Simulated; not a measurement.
# Rb2I6Mn2, PBE0: a self-consistent calculation at fixed positions

Program: an electronic-structure code (development build), plane waves with its own PAW datasets. The cell is a known structure type with other elements put in, then strained and with its atoms displaced. It was generated, and needn't be a real material.

## Input

Lengths are in Å, energies in eV and positions fractional. Keys for the starting density, mixing and convergence are left out.

```yaml
crystal:
  lattice:
    - [8.192997, 0.044736, -0.008956]
    - [-4.057756, 7.070976, 0.107557]
    - [-0.007609, 0.101121, 6.923069]
  atoms:
    - { symbol: Rb, position: [0.343223, 0.664785, 0.763191] }
    - { symbol: Rb, position: [0.66046, 0.341076, 0.244321] }
    - { symbol: I, position: [0.151985, 0.821123, 0.248769] }
    - { symbol: I, position: [0.346723, 0.174495, 0.750355] }
    - { symbol: I, position: [0.150065, 0.330836, 0.266103] }
    - { symbol: I, position: [0.835448, 0.169636, 0.741647] }
    - { symbol: I, position: [0.656683, 0.841086, 0.269728] }
    - { symbol: I, position: [0.840634, 0.67407, 0.732843] }
    - { symbol: Mn, position: [0.990908, 0.009501, 0.009554] }
    - { symbol: Mn, position: [0.996439, 0.990624, 0.50568] }
kpoints:
  mp_grid: { grid: [2, 2, 2], shift: [0, 0, 0] }
magnetization:
  spin_polarized: false
scf:
  occupations: { method: fermi_dirac }
hamiltonian:
  pseudopotentials: { kind: paw }
  xc: pbe0
basis:
  ecutwfc: 420
```

## Result

The hybrid ran on the mesh above. Its free energy and density were then corrected to a 3×3×3 mesh, by adding the change that a PBE run showed between the two meshes.

- Free energy: -59438.2070 eV per cell, -5943.8207 eV per atom (its zero depends on the PAW datasets)
- Valence electrons: 150
- k-points at the start of the run: 8
- Spin: not polarised

Electrons near each atom are the smooth valence density's integral over a sphere (radii in Å: Rb 1.40, I 1.40, Mn 1.40). The spheres may overlap, only waves up to 11 Å⁻¹ are summed, and the values aren't ionic charges.

| Atom | Electrons |
|---|---|
| Rb 1 | 7.42 |
| Rb 2 | 7.42 |
| I 3 | 15.09 |
| I 4 | 15.08 |
| I 5 | 15.10 |
| I 6 | 15.10 |
| I 7 | 15.09 |
| I 8 | 15.12 |
| Mn 9 | 13.80 |
| Mn 10 | 13.87 |

Long-wave Fourier components of the smooth valence density, as its integral over the cell times exp(-iG·r), in electrons:

| h k l | d, Å | Re | Im |
|---|---|---|---|
| 1 0 0 | 7.128 | 36.2 | 2.53 |
| 0 1 0 | 7.091 | 34.6 | -0.01 |
| 1 -1 0 | 7.061 | 33.4 | 2.03 |
| 0 0 1 | 6.921 | -4.85 | -0.28 |
| 0 1 1 | 5.027 | 13.0 | -2.24 |
| 1 0 1 | 4.997 | -13.7 | -4.45 |
| 1 -1 -1 | 4.984 | -15.8 | -1.51 |
| 1 0 -1 | 4.934 | 10.8 | 0.25 |
| 1 -1 1 | 4.902 | 11.6 | 1.39 |
| 0 1 -1 | 4.882 | -13.4 | -1.94 |
| 1 1 0 | 4.114 | 9.80 | 3.49 |
| 2 -1 0 | 4.096 | 9.58 | 1.76 |
| 1 -2 0 | 4.075 | 9.35 | 2.38 |
| 1 1 1 | 3.575 | 2.23 | -1.10 |

This state isn't known to be the ground state.
